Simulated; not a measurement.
# Si2As2Ta2, r2SCAN: a self-consistent calculation at fixed positions

Program: an electronic-structure code (development build), plane waves with its own PAW datasets. The cell is strained, with displaced atoms. It was generated, and needn't be a real material.

## Input

Lengths are in Å, energies in eV and positions fractional. Keys for the starting density, mixing and convergence are left out.

```yaml
crystal:
  lattice:
    - [3.469945, 0.027631, -0.010763]
    - [0.027631, 3.4435, -0.045707]
    - [-0.024167, -0.102635, 7.738187]
  atoms:
    - { symbol: Si, position: [0.052618, 0.033864, 0.029253] }
    - { symbol: Si, position: [0.479803, 0.450173, 0.983145] }
    - { symbol: As, position: [0.523526, 0.010812, 0.618883] }
    - { symbol: As, position: [0.964716, 0.484874, 0.414405] }
    - { symbol: Ta, position: [0.525946, 0.059175, 0.269068] }
    - { symbol: Ta, position: [0.024954, 0.567711, 0.749056] }
kpoints:
  mp_grid: { grid: [5, 5, 3], shift: [0.5, 0.0, 0.5] }
magnetization:
  spin_polarized: false
scf:
  occupations: { method: fermi_dirac }
  lower_state_search: "off"
hamiltonian:
  pseudopotentials: { kind: paw }
  xc: r2scan
basis:
  ecutwfc: 500
```

## Result

- Free energy: -30896.9907 eV per cell, -5149.4984 eV per atom (its zero depends on the PAW datasets)
- Energy extrapolated to zero smearing: -30896.9668 eV per cell
- Valence electrons: 64
- k-points at the start of the run: 38
- Spin: not polarised

Electrons near each atom are the smooth valence density's integral over a sphere (radii in Å: Si 1.40, As 1.40, Ta 1.40). The spheres may overlap, only waves up to 11 Å⁻¹ are summed, and the values aren't ionic charges.

| Atom | Electrons |
|---|---|
| Si 1 | 4.04 |
| Si 2 | 4.02 |
| As 3 | 14.50 |
| As 4 | 14.53 |
| Ta 5 | 11.48 |
| Ta 6 | 11.53 |

Long-wave Fourier components of the smooth valence density, as its integral over the cell times exp(-iG·r), in electrons:

| h k l | d, Å | Re | Im |
|---|---|---|---|
| 0 0 1 | 7.736 | -17.1 | 2.15 |
| 0 0 2 | 3.868 | -6.67 | 0.27 |
| 1 0 0 | 3.470 | -0.19 | 3.33 |
| 0 1 0 | 3.442 | 0.19 | -2.22 |
| 0 1 -1 | 3.176 | 6.12 | 1.88 |
| 1 0 -1 | 3.173 | -2.79 | -5.11 |
| 1 0 1 | 3.159 | 1.87 | -2.62 |
| 0 1 1 | 3.115 | -4.87 | 0.27 |
| 0 1 -2 | 2.606 | -4.19 | 15.1 |
| 1 0 -2 | 2.590 | 4.01 | -14.4 |
| 0 0 3 | 2.579 | 9.05 | -2.40 |
| 1 0 2 | 2.575 | 2.58 | 15.7 |
| 0 1 2 | 2.538 | -2.91 | -17.0 |
| 1 1 0 | 2.463 | -24.4 | 4.50 |

This state isn't known to be the ground state.
